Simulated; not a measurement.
# Li2Mn4O8, LDA: a self-consistent calculation at fixed positions

Program: an electronic-structure code (development build), plane waves with its own PAW datasets. The cell matches entry 1513997 of the Crystallography Open Database, at 0.961 times its volume per atom.

## Input

Lengths are in Å, energies in eV and positions fractional. Keys for the starting density, mixing and convergence are left out.

```yaml
crystal:
  lattice:
    - [0.0, 4.05643296, 4.05643296]
    - [4.05643296, 0.0, 4.05643296]
    - [4.05643296, 4.05643296, 0.0]
  atoms:
    - { symbol: Li, position: [0.125, 0.125, 0.125] }
    - { symbol: Li, position: [0.875, 0.875, 0.875] }
    - { symbol: Mn, position: [0.5, 0.5, 0.5] }
    - { symbol: Mn, position: [0.0, 0.5, 0.5] }
    - { symbol: Mn, position: [0.5, 0.5, 0.0] }
    - { symbol: Mn, position: [0.5, 0.0, 0.5] }
    - { symbol: O, position: [0.2632, 0.2632, 0.2632] }
    - { symbol: O, position: [0.2896, 0.7368, 0.7368] }
    - { symbol: O, position: [0.2632, 0.2632, 0.7104] }
    - { symbol: O, position: [0.7368, 0.2896, 0.7368] }
    - { symbol: O, position: [0.7104, 0.2632, 0.2632] }
    - { symbol: O, position: [0.7368, 0.7368, 0.7368] }
    - { symbol: O, position: [0.2632, 0.7104, 0.2632] }
    - { symbol: O, position: [0.7368, 0.7368, 0.2896] }
kpoints:
  mp_grid: { grid: [4, 4, 4], shift: [0.0, 0.0, 0.0] }
magnetization:
  spin_polarized: false
scf:
  occupations: { method: gaussian, width: 0.2324 }
  lower_state_search: "off"
hamiltonian:
  pseudopotentials: { kind: paw }
  xc: lda
basis:
  ecutwfc: 420
```

## Result

- Free energy: -20213.3829 eV per cell, -1443.8131 eV per atom (its zero depends on the PAW datasets)
- Energy extrapolated to zero smearing: -20213.0113 eV per cell
- Valence electrons: 114
- k-points at the start of the run: 8
- Spin: not polarised

Electrons near each atom are the smooth valence density's integral over a sphere (radii in Å: Li 1.40, Mn 1.40, O 0.95). The spheres may overlap, only waves up to 11 Å⁻¹ are summed, and the values aren't ionic charges.

| Atom | Electrons |
|---|---|
| Li 1 | 3.69 |
| Li 2 | 3.69 |
| Mn 3 | 15.80 |
| Mn 4 | 15.80 |
| Mn 5 | 15.80 |
| Mn 6 | 15.80 |
| O 7 | 5.69 |
| O 8 | 5.69 |
| O 9 | 5.69 |
| O 10 | 5.69 |
| O 11 | 5.69 |
| O 12 | 5.69 |
| O 13 | 5.69 |
| O 14 | 5.69 |

Long-wave Fourier components of the smooth valence density, as its integral over the cell times exp(-iG·r), in electrons:

| h k l | d, Å | Re | Im |
|---|---|---|---|
| 0 0 1 | 4.684 | -27.0 | 0.00 |
| 0 1 0 | 4.684 | -27.0 | 0.00 |
| 1 0 0 | 4.684 | -27.0 | 0.00 |
| 1 1 1 | 4.684 | 27.0 | 0.00 |
| 0 1 -1 | 2.868 | 4.60 | 0.00 |
| 1 0 -1 | 2.868 | 4.60 | 0.00 |
| 1 1 2 | 2.868 | -4.60 | 0.00 |
| 1 2 1 | 2.868 | -4.60 | 0.00 |
| 1 -1 0 | 2.868 | 4.60 | 0.00 |
| 2 1 1 | 2.868 | -4.60 | 0.00 |
| 0 1 2 | 2.446 | -19.0 | 0.00 |
| 0 2 1 | 2.446 | -19.0 | 0.00 |
| 1 0 2 | 2.446 | -19.0 | 0.00 |
| 1 1 -1 | 2.446 | 19.0 | 0.00 |

This state isn't known to be the ground state.
